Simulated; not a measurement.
# Cs3Cl6Sc, PBE: a self-consistent calculation at fixed positions

Program: an electronic-structure code (development build), plane waves with its own PAW datasets. The cell is strained, with displaced atoms. It was generated, and needn't be a real material.

## Input

Lengths are in Å, energies in eV and positions fractional. Keys for the starting density, mixing and convergence are left out.

```yaml
crystal:
  lattice:
    - [0.012329, 5.633084, 5.641832]
    - [5.609655, -0.001869, 5.65603]
    - [5.612309, 5.649936, -0.004523]
  atoms:
    - { symbol: Cs, position: [0.230872, 0.221992, 0.31595] }
    - { symbol: Cs, position: [0.720108, 0.766903, 0.747643] }
    - { symbol: Cs, position: [0.473409, 0.495803, 0.522116] }
    - { symbol: Cl, position: [0.230482, 0.780993, 0.795089] }
    - { symbol: Cl, position: [0.76379, 0.197051, 0.801246] }
    - { symbol: Cl, position: [0.783402, 0.216012, 0.25732] }
    - { symbol: Cl, position: [0.230238, 0.749774, 0.221518] }
    - { symbol: Cl, position: [0.757726, 0.763656, 0.246942] }
    - { symbol: Cl, position: [0.175695, 0.260883, 0.804232] }
    - { symbol: Sc, position: [0.977024, 0.9876, 0.022871] }
kpoints:
  mp_grid: { grid: [3, 3, 3], shift: [0.0, 0.0, 0.5] }
magnetization:
  spin_polarized: false
scf:
  occupations: { method: fermi_dirac }
  lower_state_search: "off"
hamiltonian:
  pseudopotentials: { kind: paw }
  xc: pbe
basis:
  ecutwfc: 420
```

## Result

- Free energy: -25645.4927 eV per cell, -2564.5493 eV per atom (its zero depends on the PAW datasets)
- Energy extrapolated to zero smearing: -25645.4927 eV per cell
- Valence electrons: 80
- k-points at the start of the run: 14
- Spin: not polarised

Electrons near each atom are the smooth valence density's integral over a sphere (radii in Å: Cs 1.40, Cl 1.28, Sc 1.40). The spheres may overlap, only waves up to 11 Å⁻¹ are summed, and the values aren't ionic charges.

| Atom | Electrons |
|---|---|
| Cs 1 | 6.67 |
| Cs 2 | 6.67 |
| Cs 3 | 6.76 |
| Cl 4 | 6.25 |
| Cl 5 | 6.24 |
| Cl 6 | 6.22 |
| Cl 7 | 6.23 |
| Cl 8 | 6.23 |
| Cl 9 | 6.22 |
| Sc 10 | 9.47 |

Long-wave Fourier components of the smooth valence density, as its integral over the cell times exp(-iG·r), in electrons:

| h k l | d, Å | Re | Im |
|---|---|---|---|
| 0 0 1 | 6.513 | 6.24 | -0.62 |
| 0 1 0 | 6.509 | 8.91 | 0.92 |
| 1 1 1 | 6.506 | 9.12 | 0.10 |
| 1 0 0 | 6.487 | 8.41 | 0.68 |
| 1 1 0 | 5.651 | 14.7 | 1.10 |
| 1 0 1 | 5.642 | 15.3 | -0.55 |
| 0 1 1 | 5.605 | 14.7 | 0.87 |
| 0 1 -1 | 3.999 | 11.8 | 3.25 |
| 2 1 1 | 3.986 | 12.2 | -1.18 |
| 1 2 1 | 3.983 | 12.2 | 7.21 |
| 1 1 2 | 3.982 | 12.8 | -1.58 |
| 1 0 -1 | 3.976 | 12.3 | 3.26 |
| 1 -1 0 | 3.971 | 11.9 | 6.74 |
| 1 2 0 | 3.409 | 2.49 | 1.29 |

This state isn't known to be the ground state.
